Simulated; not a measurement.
# Yb6S8, PBE: a self-consistent calculation at fixed positions

Program: an electronic-structure code (development build), plane waves with its own PAW datasets. The cell is a known structure type with other elements put in, then strained and with its atoms displaced. It was generated, and needn't be a real material.

## Input

Lengths are in Å, energies in eV and positions fractional. Keys for the starting density, mixing and convergence are left out.

```yaml
crystal:
  lattice:
    - [-4.222157, 4.338883, 4.247303]
    - [4.218523, -4.11298, 4.017767]
    - [4.202705, 4.093528, -4.0214]
  atoms:
    - { symbol: Yb, position: [0.244818, 0.612738, 0.394974] }
    - { symbol: Yb, position: [0.396831, 0.267008, 0.6199] }
    - { symbol: Yb, position: [0.757964, 0.908868, 0.137613] }
    - { symbol: Yb, position: [0.104787, 0.696458, 0.847596] }
    - { symbol: Yb, position: [0.633929, 0.390947, 0.226693] }
    - { symbol: Yb, position: [0.871969, 0.146422, 0.778842] }
    - { symbol: S, position: [0.168765, 0.173773, 0.174431] }
    - { symbol: S, position: [0.887842, 0.523106, 0.039534] }
    - { symbol: S, position: [0.492852, 0.96825, 0.353028] }
    - { symbol: S, position: [0.988572, 0.870164, 0.487945] }
    - { symbol: S, position: [0.354002, 0.514748, 0.002532] }
    - { symbol: S, position: [0.614397, 0.639058, 0.679864] }
    - { symbol: S, position: [0.956327, 0.327046, 0.513245] }
    - { symbol: S, position: [0.515854, 0.973999, 0.871068] }
kpoints:
  mp_grid: { grid: [3, 3, 3], shift: [0.0, 0.5, 0.0] }
magnetization:
  spin_polarized: false
scf:
  occupations: { method: fermi_dirac }
  lower_state_search: "off"
hamiltonian:
  pseudopotentials: { kind: paw }
  xc: pbe
basis:
  ecutwfc: 420
```

## Result

- Free energy: -90010.3945 eV per cell, -6429.3139 eV per atom (its zero depends on the PAW datasets)
- Energy extrapolated to zero smearing: -90009.8888 eV per cell
- Valence electrons: 192
- k-points at the start of the run: 14
- Spin: not polarised

Electrons near each atom are the smooth valence density's integral over a sphere (radii in Å: Yb 1.40, S 1.32). The spheres may overlap, only waves up to 11 Å⁻¹ are summed, and the values aren't ionic charges.

| Atom | Electrons |
|---|---|
| Yb 1 | 22.02 |
| Yb 2 | 22.07 |
| Yb 3 | 22.13 |
| Yb 4 | 22.05 |
| Yb 5 | 21.97 |
| Yb 6 | 22.00 |
| S 7 | 5.37 |
| S 8 | 5.47 |
| S 9 | 5.34 |
| S 10 | 5.34 |
| S 11 | 5.37 |
| S 12 | 5.48 |
| S 13 | 5.49 |
| S 14 | 5.47 |

Long-wave Fourier components of the smooth valence density, as its integral over the cell times exp(-iG·r), in electrons:

| h k l | d, Å | Re | Im |
|---|---|---|---|
| 1 0 0 | 6.062 | 1.49 | 5.50 |
| 1 -1 0 | 5.969 | -7.75 | 9.41 |
| 0 0 1 | 5.942 | 1.08 | 1.01 |
| 1 0 -1 | 5.897 | -0.44 | 8.67 |
| 0 1 0 | 5.893 | -11.0 | -4.48 |
| 0 1 -1 | 5.743 | 1.61 | 3.20 |
| 1 -1 1 | 4.212 | -3.42 | -3.74 |
| 1 -1 -1 | 4.211 | -1.75 | 12.2 |
| 1 1 -1 | 4.128 | 2.46 | -1.90 |
| 2 -1 0 | 3.497 | -32.2 | 41.0 |
| 1 0 1 | 3.485 | 29.3 | 48.2 |
| 2 -1 -1 | 3.464 | -24.0 | 46.4 |
| 2 0 -1 | 3.459 | 23.9 | -50.0 |
| 0 1 1 | 3.452 | 24.2 | 26.0 |

This state isn't known to be the ground state.
